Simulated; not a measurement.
# SrAs4Rh6, a composed functional: a self-consistent calculation at fixed positions

Program: an electronic-structure code (development build), plane waves with its own PAW datasets. The cell is a slab in vacuum. It was generated, and needn't be a real material.

## Input

Lengths are in Å, energies in eV and positions fractional. Keys for the starting density, mixing and convergence are left out.

```yaml
crystal:
  lattice:
    - [12.738451, 0.0, 0.0]
    - [0.114339, -3.910458, 0.0]
    - [0.0, 0.0, 16.64825]
  atoms:
    - { symbol: Sr, position: [0.111767, 0.010731, 0.045949] }
    - { symbol: As, position: [0.911754, 0.490603, 0.04133] }
    - { symbol: As, position: [0.20259, 0.504038, 0.170995] }
    - { symbol: As, position: [0.702144, 0.514276, 0.137615] }
    - { symbol: Rh, position: [0.635226, 0.997329, 0.045452] }
    - { symbol: Rh, position: [0.834824, 0.985834, 0.130235] }
    - { symbol: Rh, position: [0.338401, 0.97757, 0.176325] }
    - { symbol: As, position: [0.432187, 0.998765, 0.04101] }
    - { symbol: Rh, position: [0.306477, 0.483813, 0.042845] }
    - { symbol: Rh, position: [0.502845, 0.484937, 0.126875] }
    - { symbol: Rh, position: [0.999183, 0.487948, 0.176578] }
kpoints:
  mp_grid: { grid: [2, 5, 1], shift: [0.5, 0.0, 0.0] }
magnetization:
  spin_polarized: false
scf:
  occupations: { method: cold, width: 0.035 }
  lower_state_search: "off"
hamiltonian:
  pseudopotentials: { kind: paw }
  xc: { exchange: { slater: 0.65, pbe: 0.35 }, correlation: pbe }
basis:
  ecutwfc: 420
```

## Result

- Free energy: -60294.8318 eV per cell, -5481.3483 eV per atom (its zero depends on the PAW datasets)
- Energy extrapolated to zero smearing: -60294.8323 eV per cell
- Valence electrons: 172
- k-points at the start of the run: 5
- Spin: not polarised

Electrons near each atom are the smooth valence density's integral over a sphere (radii in Å: Sr 1.40, As 1.40, Rh 1.40). The spheres may overlap, only waves up to 11 Å⁻¹ are summed, and the values aren't ionic charges.

| Atom | Electrons |
|---|---|
| Sr 1 | 8.08 |
| As 2 | 13.90 |
| As 3 | 14.02 |
| As 4 | 13.99 |
| Rh 5 | 15.98 |
| Rh 6 | 16.06 |
| Rh 7 | 15.99 |
| As 8 | 14.17 |
| Rh 9 | 16.18 |
| Rh 10 | 16.06 |
| Rh 11 | 15.97 |

Long-wave Fourier components of the smooth valence density, as its integral over the cell times exp(-iG·r), in electrons:

| h k l | d, Å | Re | Im |
|---|---|---|---|
| 0 0 1 | 16.648 | 125 | -97.8 |
| 1 0 0 | 12.733 | -10.8 | -6.92 |
| 1 0 1 | 10.114 | -18.4 | -0.09 |
| 1 0 -1 | 10.114 | -7.62 | -1.97 |
| 0 0 2 | 8.324 | 28.3 | -118 |
| 1 0 2 | 6.967 | -13.1 | 13.7 |
| 1 0 -2 | 6.967 | -16.5 | -1.22 |
| 2 0 0 | 6.367 | -3.30 | 20.6 |
| 2 0 1 | 5.947 | 10.2 | 19.8 |
| 2 0 -1 | 5.947 | -11.3 | 10.7 |
| 0 0 3 | 5.549 | -32.0 | -65.8 |
| 1 0 3 | 5.087 | 4.28 | 15.3 |
| 1 0 -3 | 5.087 | -22.3 | -15.8 |
| 2 0 2 | 5.057 | 17.8 | 9.35 |

This state isn't known to be the ground state.
